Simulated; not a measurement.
# YZn6, r2SCAN: a self-consistent calculation at fixed positions

Program: an electronic-structure code (development build), plane waves with its own PAW datasets. The cell is a known structure type with other elements put in, at an estimated volume. It was generated, and needn't be a real material.

## Input

Lengths are in Å, energies in eV and positions fractional. Keys for the starting density, mixing and convergence are left out.

```yaml
crystal:
  lattice:
    - [4.922231, 0.0, 0.0]
    - [0.0, 4.922231, 0.0]
    - [0.0, 0.0, 4.922231]
  atoms:
    - { symbol: "Y", position: [0.0, 0.0, 0.0] }
    - { symbol: Zn, position: [0.2043, 0.5, 0.5] }
    - { symbol: Zn, position: [0.5, 0.2043, 0.5] }
    - { symbol: Zn, position: [0.7957, 0.5, 0.5] }
    - { symbol: Zn, position: [0.5, 0.7957, 0.5] }
    - { symbol: Zn, position: [0.5, 0.5, 0.2043] }
    - { symbol: Zn, position: [0.5, 0.5, 0.7957] }
kpoints:
  mp_grid: { grid: [4, 4, 4], shift: [0.0, 0.0, 0.0] }
magnetization:
  spin_polarized: false
scf:
  occupations: { method: fermi_dirac, width: 0.0413 }
  lower_state_search: "off"
hamiltonian:
  pseudopotentials: { kind: paw }
  xc: r2scan
basis:
  ecutwfc: 500
```

## Result

- Free energy: -23801.6259 eV per cell, -3400.2323 eV per atom (its zero depends on the PAW datasets)
- Energy extrapolated to zero smearing: -23801.6176 eV per cell
- Valence electrons: 83
- k-points at the start of the run: 10
- Spin: not polarised

Electrons near each atom are the smooth valence density's integral over a sphere (radii in Å: Y 1.40, Zn 1.40). The spheres may overlap, only waves up to 11 Å⁻¹ are summed, and the values aren't ionic charges.

| Atom | Electrons |
|---|---|
| Y 1 | 8.60 |
| Zn 2 | 12.97 |
| Zn 3 | 12.97 |
| Zn 4 | 12.97 |
| Zn 5 | 12.97 |
| Zn 6 | 12.97 |
| Zn 7 | 12.97 |

Long-wave Fourier components of the smooth valence density, as its integral over the cell times exp(-iG·r), in electrons:

| h k l | d, Å | Re | Im |
|---|---|---|---|
| 0 0 1 | 4.922 | -27.7 | 0.00 |
| 0 1 0 | 4.922 | -27.7 | 0.00 |
| 1 0 0 | 4.922 | -27.7 | 0.00 |
| 0 1 1 | 3.481 | 13.8 | 0.00 |
| 0 1 -1 | 3.481 | 13.8 | 0.00 |
| 1 0 1 | 3.481 | 13.8 | 0.00 |
| 1 0 -1 | 3.481 | 13.8 | 0.00 |
| 1 1 0 | 3.481 | 13.8 | 0.00 |
| 1 -1 0 | 3.481 | 13.8 | 0.00 |
| 1 1 1 | 2.842 | 18.6 | 0.00 |
| 1 1 -1 | 2.842 | 18.6 | 0.00 |
| 1 -1 1 | 2.842 | 18.6 | 0.00 |
| 1 -1 -1 | 2.842 | 18.6 | 0.00 |
| 0 0 2 | 2.461 | 21.2 | 0.00 |

This state isn't known to be the ground state.
